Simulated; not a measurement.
# CdMg2C2O6, r2SCAN +U: a self-consistent calculation at fixed positions

Program: an electronic-structure code (development build), plane waves with its own PAW datasets. The cell is a crystal's, with a point defect. It was generated, and needn't be a real material.

## Input

Lengths are in Å, energies in eV and positions fractional. Keys for the starting density, mixing and convergence are left out.

```yaml
crystal:
  lattice:
    - [2.428554, 4.328177, 0.019451]
    - [-2.472982, 4.353827, -0.012735]
    - [0.049937, -2.889769, 5.368057]
  atoms:
    - { symbol: Cd, position: [0.01543, 0.008033, 0.011757] }
    - { symbol: Mg, position: [0.496696, 0.495199, 0.494749] }
    - { symbol: C, position: [0.244965, 0.24424, 0.726122] }
    - { symbol: C, position: [0.769521, 0.748166, 0.263157] }
    - { symbol: O, position: [0.766341, 0.761042, 0.843972] }
    - { symbol: O, position: [0.320514, 0.745954, 0.837697] }
    - { symbol: O, position: [0.738216, 0.333273, 0.827311] }
    - { symbol: O, position: [0.242577, 0.246765, 0.157562] }
    - { symbol: O, position: [0.670871, 0.256215, 0.174881] }
    - { symbol: O, position: [0.226665, 0.691806, 0.163139] }
    - { symbol: Mg, position: [0.96864, 0.992823, 0.459403] }
kpoints:
  mp_grid: { grid: [5, 4, 4], shift: [0.0, 0.5, 0.5] }
magnetization:
  spin_polarized: false
scf:
  occupations: { method: fermi_dirac }
  lower_state_search: "off"
hamiltonian:
  pseudopotentials: { kind: paw }
  xc: r2scan
  hubbard:
    projectors: all-electron-ortho-atomic
    sites: [{ species: C, l: p, u_eff: 7.02 }]
basis:
  ecutwfc: 500
```

## Result

- Free energy: -15993.9130 eV per cell, -1453.9921 eV per atom (its zero depends on the PAW datasets)
- Energy extrapolated to zero smearing: -15993.7835 eV per cell
- Valence electrons: 84
- k-points at the start of the run: 40
- Spin: not polarised

Electrons near each atom are the smooth valence density's integral over a sphere (radii in Å: Cd 1.40, Mg 1.40, C 1.06, O 0.95). The spheres may overlap, only waves up to 11 Å⁻¹ are summed, and the values aren't ionic charges.

| Atom | Electrons |
|---|---|
| Cd 1 | 21.05 |
| Mg 2 | 9.32 |
| C 3 | 3.00 |
| C 4 | 3.19 |
| O 5 | 5.52 |
| O 6 | 5.61 |
| O 7 | 5.53 |
| O 8 | 5.64 |
| O 9 | 5.61 |
| O 10 | 5.68 |
| Mg 11 | 10.18 |

Eigenvalues of the Hubbard occupation matrices (for one spin):

- C 3 2p: 0.10 0.12 0.90
- C 4 2p: 0.12 0.14 0.93

Long-wave Fourier components of the smooth valence density, as its integral over the cell times exp(-iG·r), in electrons:

| h k l | d, Å | Re | Im |
|---|---|---|---|
| 0 0 1 | 5.370 | 16.6 | -3.91 |
| 1 1 -1 | 4.190 | -3.66 | -0.94 |
| 0 1 0 | 4.132 | 11.5 | -0.27 |
| 1 0 0 | 4.121 | 12.4 | -0.16 |
| 1 1 0 | 3.824 | 33.1 | 1.17 |
| 0 1 -1 | 3.801 | 16.9 | 3.22 |
| 1 0 -1 | 3.740 | 17.0 | 0.26 |
| 1 1 -2 | 2.950 | 21.0 | -3.10 |
| 1 0 1 | 2.941 | 7.93 | -5.87 |
| 0 1 1 | 2.920 | 7.27 | -2.70 |
| 0 0 2 | 2.685 | 9.67 | 1.75 |
| 1 1 1 | 2.589 | 7.47 | -5.74 |
| 0 1 -2 | 2.589 | 21.5 | -0.71 |
| 1 0 -2 | 2.552 | 21.3 | -1.44 |

This state isn't known to be the ground state.
